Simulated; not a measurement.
# ClLuAg4Bi2, r2SCAN: a self-consistent calculation at fixed positions

Program: an electronic-structure code (development build), plane waves with its own PAW datasets. The cell is a known structure type with other elements put in, at an estimated volume. It was generated, and needn't be a real material.

## Input

Lengths are in Å, energies in eV and positions fractional. Keys for the starting density, mixing and convergence are left out.

```yaml
crystal:
  lattice:
    - [4.167793, 0.0, 0.0]
    - [0.0, 4.167793, 0.0]
    - [0.0, 0.0, 9.65421]
  atoms:
    - { symbol: Cl, position: [0.0, 0.0, 0.5] }
    - { symbol: Lu, position: [0.0, 0.0, 0.0] }
    - { symbol: Ag, position: [0.5, 0.0, 0.848] }
    - { symbol: Ag, position: [0.0, 0.5, 0.848] }
    - { symbol: Ag, position: [0.5, 0.0, 0.152] }
    - { symbol: Ag, position: [0.0, 0.5, 0.152] }
    - { symbol: Bi, position: [0.5, 0.5, 0.7193] }
    - { symbol: Bi, position: [0.5, 0.5, 0.2807] }
kpoints:
  mp_grid: { grid: [4, 4, 2], shift: [0.0, 0.0, 0.0] }
magnetization:
  spin_polarized: false
scf:
  occupations: { method: methfessel_paxton, width: 0.0205 }
  lower_state_search: "off"
hamiltonian:
  pseudopotentials: { kind: paw }
  xc: r2scan
basis:
  ecutwfc: 500
```

## Result

- Free energy: -71056.3618 eV per cell, -8882.0452 eV per atom (its zero depends on the PAW datasets)
- Energy extrapolated to zero smearing: -71056.3616 eV per cell
- Valence electrons: 138
- k-points at the start of the run: 12
- Spin: not polarised

Electrons near each atom are the smooth valence density's integral over a sphere (radii in Å: Cl 1.28, Lu 1.40, Ag 1.40, Bi 1.40). The spheres may overlap, only waves up to 11 Å⁻¹ are summed, and the values aren't ionic charges.

| Atom | Electrons |
|---|---|
| Cl 1 | 6.16 |
| Lu 2 | 23.65 |
| Ag 3 | 18.76 |
| Ag 4 | 18.76 |
| Ag 5 | 18.76 |
| Ag 6 | 18.76 |
| Bi 7 | 13.32 |
| Bi 8 | 13.32 |

Long-wave Fourier components of the smooth valence density, as its integral over the cell times exp(-iG·r), in electrons:

| h k l | d, Å | Re | Im |
|---|---|---|---|
| 0 0 1 | 9.654 | 53.8 | 0.00 |
| 0 0 2 | 4.827 | -15.4 | 0.00 |
| 0 1 0 | 4.168 | 4.28 | 0.00 |
| 1 0 0 | 4.168 | 4.28 | 0.00 |
| 0 1 1 | 3.826 | 18.4 | 0.00 |
| 0 1 -1 | 3.826 | 18.4 | 0.00 |
| 1 0 1 | 3.826 | 18.4 | 0.00 |
| 1 0 -1 | 3.826 | 18.4 | 0.00 |
| 0 0 3 | 3.218 | -27.5 | 0.00 |
| 0 1 2 | 3.155 | 36.9 | 0.00 |
| 0 1 -2 | 3.155 | 36.9 | 0.00 |
| 1 0 2 | 3.155 | 36.9 | 0.00 |
| 1 0 -2 | 3.155 | 36.9 | 0.00 |
| 1 1 0 | 2.947 | -13.8 | 0.00 |

This state isn't known to be the ground state.
